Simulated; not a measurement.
# CaI2, a composed functional: a self-consistent calculation at fixed positions

Program: an electronic-structure code (development build), plane waves with its own PAW datasets. The cell is a slab in vacuum. It was generated, and needn't be a real material.

## Input

Lengths are in Å, energies in eV and positions fractional. Keys for the starting density, mixing and convergence are left out.

```yaml
crystal:
  lattice:
    - [6.910813, 0.0, 0.0]
    - [-0.018098, 4.591809, 0.0]
    - [0.0, 0.0, 11.116359]
  atoms:
    - { symbol: Ca, position: [0.968876, 0.264701, 0.179855] }
    - { symbol: I, position: [0.227879, 0.713406, 0.316413] }
    - { symbol: I, position: [0.701096, 0.704266, 0.060785] }
kpoints:
  mp_grid: { grid: [3, 4, 1], shift: [0.0, 0.0, 0.0] }
magnetization:
  spin_polarized: false
scf:
  occupations: { method: gaussian, width: 0.0123 }
  lower_state_search: "off"
hamiltonian:
  pseudopotentials: { kind: paw }
  xc: { exchange: { pbe: 0.24, rpw86: 0.76 }, correlation: pbesol }
basis:
  ecutwfc: 420
```

## Result

- Free energy: -16964.9141 eV per cell, -5654.9714 eV per atom (its zero depends on the PAW datasets)
- Energy extrapolated to zero smearing: -16964.9141 eV per cell
- Valence electrons: 44
- k-points at the start of the run: 7
- Spin: not polarised

Electrons near each atom are the smooth valence density's integral over a sphere (radii in Å: Ca 1.40, I 1.40). The spheres may overlap, only waves up to 11 Å⁻¹ are summed, and the values aren't ionic charges.

| Atom | Electrons |
|---|---|
| Ca 1 | 8.27 |
| I 2 | 15.07 |
| I 3 | 15.08 |

Long-wave Fourier components of the smooth valence density, as its integral over the cell times exp(-iG·r), in electrons:

| h k l | d, Å | Re | Im |
|---|---|---|---|
| 0 0 1 | 11.116 | 12.4 | -29.4 |
| 1 0 0 | 6.911 | 5.69 | 1.07 |
| 1 0 1 | 5.869 | -8.37 | 12.4 |
| 1 0 -1 | 5.869 | 5.09 | 26.9 |
| 0 0 2 | 5.558 | -4.34 | -5.40 |
| 0 1 0 | 4.592 | -7.58 | 18.9 |
| 1 0 2 | 4.331 | 10.8 | 15.6 |
| 1 0 -2 | 4.331 | -27.7 | 18.1 |
| 0 1 1 | 4.244 | 7.45 | 8.17 |
| 0 1 -1 | 4.244 | -12.4 | -1.18 |
| 1 -1 0 | 3.832 | -1.83 | 7.44 |
| 1 1 0 | 3.818 | 1.85 | -8.77 |
| 0 0 3 | 3.705 | 9.67 | -5.41 |
| 1 -1 1 | 3.622 | 21.2 | 10.2 |

This state isn't known to be the ground state.
